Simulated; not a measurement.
# Tl4Sb4S8, PBE: a self-consistent calculation at fixed positions

Program: an electronic-structure code (development build), plane waves with its own PAW datasets. The cell is strained, with displaced atoms. It was generated, and needn't be a real material.

## Input

Lengths are in Å, energies in eV and positions fractional. Keys for the starting density, mixing and convergence are left out.

```yaml
crystal:
  lattice:
    - [6.025348, -0.01763, 0.070656]
    - [-1.432785, 6.295773, 0.053131]
    - [-1.560459, -2.73741, 10.984043]
  atoms:
    - { symbol: Tl, position: [0.531717, 0.319954, 0.658845] }
    - { symbol: Tl, position: [0.412862, 0.660894, 0.333082] }
    - { symbol: Tl, position: [0.083472, 0.244484, 0.904933] }
    - { symbol: Tl, position: [0.860625, 0.698923, 0.079263] }
    - { symbol: Sb, position: [0.605135, 0.202393, 0.155839] }
    - { symbol: Sb, position: [0.387981, 0.811432, 0.864873] }
    - { symbol: Sb, position: [0.008982, 0.209695, 0.393528] }
    - { symbol: Sb, position: [0.003876, 0.796746, 0.603649] }
    - { symbol: S, position: [0.398314, 0.845711, 0.097079] }
    - { symbol: S, position: [0.582165, 0.184437, 0.889767] }
    - { symbol: S, position: [0.977626, 0.214371, 0.170958] }
    - { symbol: S, position: [0.962064, 0.750211, 0.818812] }
    - { symbol: S, position: [0.608192, 0.220213, 0.390753] }
    - { symbol: S, position: [0.337589, 0.774524, 0.60178] }
    - { symbol: S, position: [0.999984, 0.840305, 0.372893] }
    - { symbol: S, position: [0.018618, 0.177591, 0.633884] }
kpoints:
  mp_grid: { grid: [3, 3, 2], shift: [0.5, 0.5, 0.5] }
magnetization:
  spin_polarized: false
scf:
  occupations: { method: fermi_dirac }
  lower_state_search: "off"
hamiltonian:
  pseudopotentials: { kind: paw }
  xc: pbe
basis:
  ecutwfc: 420
```

## Result

- Free energy: -78933.1475 eV per cell, -4933.3217 eV per atom (its zero depends on the PAW datasets)
- Energy extrapolated to zero smearing: -78933.1454 eV per cell
- Valence electrons: 160
- k-points at the start of the run: 9
- Spin: not polarised

Electrons near each atom are the smooth valence density's integral over a sphere (radii in Å: Tl 1.40, Sb 1.40, S 1.32). The spheres may overlap, only waves up to 11 Å⁻¹ are summed, and the values aren't ionic charges.

| Atom | Electrons |
|---|---|
| Tl 1 | 11.17 |
| Tl 2 | 11.15 |
| Tl 3 | 11.19 |
| Tl 4 | 11.16 |
| Sb 5 | 13.33 |
| Sb 6 | 13.07 |
| Sb 7 | 13.15 |
| Sb 8 | 13.51 |
| S 9 | 5.44 |
| S 10 | 5.33 |
| S 11 | 5.52 |
| S 12 | 5.32 |
| S 13 | 5.30 |
| S 14 | 5.63 |
| S 15 | 5.38 |
| S 16 | 5.35 |

Long-wave Fourier components of the smooth valence density, as its integral over the cell times exp(-iG·r), in electrons:

| h k l | d, Å | Re | Im |
|---|---|---|---|
| 0 0 1 | 11.031 | 0.32 | -0.07 |
| 0 1 0 | 6.122 | 14.4 | -2.28 |
| 0 1 -1 | 5.970 | 12.1 | -0.76 |
| 1 0 0 | 5.780 | 6.86 | -2.29 |
| 1 0 -1 | 5.537 | -25.1 | 3.12 |
| 0 0 2 | 5.516 | -1.65 | 1.29 |
| 0 1 1 | 4.894 | -7.41 | 2.97 |
| 1 -1 0 | 4.870 | -9.32 | -3.53 |
| 1 0 1 | 4.785 | 1.71 | 7.56 |
| 0 1 -2 | 4.669 | -0.35 | 2.64 |
| 1 -1 1 | 4.515 | 0.91 | 2.88 |
| 1 -1 -1 | 4.399 | -25.5 | -2.26 |
| 1 0 -2 | 4.396 | -3.67 | -1.86 |
| 1 1 -1 | 3.865 | -19.5 | -4.59 |

This state isn't known to be the ground state.
